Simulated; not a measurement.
# Cs8Au8B16, PBE: a self-consistent calculation at fixed positions

Program: an electronic-structure code (development build), plane waves with its own PAW datasets. The cell is disordered. It was generated, and needn't be a real material.

## Input

Lengths are in Å, energies in eV and positions fractional. Keys for the starting density, mixing and convergence are left out.

```yaml
crystal:
  lattice:
    - [8.532932, -0.718005, 0.496913]
    - [-0.433653, 9.857359, -0.546367]
    - [0.317662, -1.011049, 8.403248]
  atoms:
    - { symbol: Cs, position: [0.16089, 0.763639, 0.501371] }
    - { symbol: Cs, position: [0.524875, 0.68418, 0.686272] }
    - { symbol: Cs, position: [0.681591, 0.95841, 0.037423] }
    - { symbol: Cs, position: [0.507276, 0.259183, 0.517351] }
    - { symbol: Cs, position: [0.871949, 0.461478, 0.708464] }
    - { symbol: Cs, position: [0.066571, 0.097592, 0.810103] }
    - { symbol: Cs, position: [0.203026, 0.650711, 0.039474] }
    - { symbol: Cs, position: [0.671804, 0.355849, 0.105379] }
    - { symbol: Au, position: [0.821629, 0.879531, 0.55592] }
    - { symbol: Au, position: [0.026088, 0.300692, 0.151607] }
    - { symbol: Au, position: [0.335386, 0.93714, 0.91132] }
    - { symbol: Au, position: [0.300501, 0.217981, 0.156696] }
    - { symbol: Au, position: [0.358468, 0.490116, 0.274546] }
    - { symbol: Au, position: [0.220599, 0.968444, 0.222141] }
    - { symbol: Au, position: [0.373404, 0.318627, 0.891997] }
    - { symbol: Au, position: [0.239921, 0.439808, 0.704286] }
    - { symbol: B, position: [0.957686, 0.495815, 0.3725] }
    - { symbol: B, position: [0.057121, 0.339914, 0.420457] }
    - { symbol: B, position: [0.858403, 0.111626, 0.438617] }
    - { symbol: B, position: [0.833464, 0.290609, 0.373244] }
    - { symbol: B, position: [0.966926, 0.933573, 0.330603] }
    - { symbol: B, position: [0.715105, 0.663382, 0.945436] }
    - { symbol: B, position: [0.507053, 0.53933, 0.961809] }
    - { symbol: B, position: [0.889939, 0.761484, 0.74254] }
    - { symbol: B, position: [0.768263, 0.097806, 0.665946] }
    - { symbol: B, position: [0.85858, 0.624946, 0.095498] }
    - { symbol: B, position: [0.944693, 0.790413, 0.967967] }
    - { symbol: B, position: [0.577629, 0.643256, 0.334395] }
    - { symbol: B, position: [0.164403, 0.216663, 0.519663] }
    - { symbol: B, position: [0.507027, 0.131695, 0.886375] }
    - { symbol: B, position: [0.013638, 0.061304, 0.148909] }
    - { symbol: B, position: [0.459774, 0.987104, 0.322889] }
kpoints:
  mp_grid: { grid: [2, 2, 2], shift: [0.5, 0.5, 0.5] }
magnetization:
  spin_polarized: false
scf:
  occupations: { method: fermi_dirac }
  lower_state_search: "off"
hamiltonian:
  pseudopotentials: { kind: paw }
  xc: pbe
basis:
  ecutwfc: 420
```

## Result

- Free energy: -153011.9210 eV per cell, -4781.6225 eV per atom (its zero depends on the PAW datasets)
- Energy extrapolated to zero smearing: -153011.6512 eV per cell
- Valence electrons: 272
- k-points at the start of the run: 4
- Spin: not polarised

Electrons near each atom are the smooth valence density's integral over a sphere (radii in Å: Cs 1.40, Au 1.40, B 1.15). The spheres may overlap, only waves up to 11 Å⁻¹ are summed, and the values aren't ionic charges.

| Atom | Electrons |
|---|---|
| Cs 1 | 6.74 |
| Cs 2 | 6.76 |
| Cs 3 | 6.75 |
| Cs 4 | 6.75 |
| Cs 5 | 6.77 |
| Cs 6 | 6.77 |
| Cs 7 | 6.76 |
| Cs 8 | 6.78 |
| Au 9 | 17.88 |
| Au 10 | 17.96 |
| Au 11 | 17.87 |
| Au 12 | 17.98 |
| Au 13 | 17.80 |
| Au 14 | 18.03 |
| Au 15 | 18.00 |
| Au 16 | 17.88 |
| B 17 | 2.31 |
| B 18 | 2.60 |
| B 19 | 2.39 |
| B 20 | 2.54 |
| B 21 | 2.44 |
| B 22 | 2.48 |
| B 23 | 2.31 |
| B 24 | 2.42 |
| B 25 | 2.29 |
| B 26 | 2.27 |
| B 27 | 2.35 |
| B 28 | 2.10 |
| B 29 | 2.27 |
| B 30 | 2.31 |
| B 31 | 2.37 |
| B 32 | 2.17 |

Long-wave Fourier components of the smooth valence density, as its integral over the cell times exp(-iG·r), in electrons:

| h k l | d, Å | Re | Im |
|---|---|---|---|
| 0 1 0 | 9.665 | -0.15 | -33.3 |
| 1 0 0 | 8.474 | -1.39 | -63.7 |
| 0 0 1 | 8.309 | 28.1 | -14.4 |
| 0 1 -1 | 6.884 | 25.5 | -16.8 |
| 1 -1 0 | 6.767 | 42.9 | 5.61 |
| 1 0 1 | 6.199 | -36.2 | -42.7 |
| 1 1 0 | 6.039 | -17.5 | 14.0 |
| 0 1 1 | 5.844 | -13.3 | -28.4 |
| 1 -1 1 | 5.788 | -12.2 | -19.9 |
| 1 0 -1 | 5.699 | 0.78 | -23.3 |
| 1 1 -1 | 4.987 | 10.3 | -13.9 |
| 1 -1 -1 | 4.834 | 1.80 | -20.1 |
| 0 2 0 | 4.832 | 9.48 | 48.3 |
| 1 1 1 | 4.788 | -37.6 | -37.3 |

This state isn't known to be the ground state.
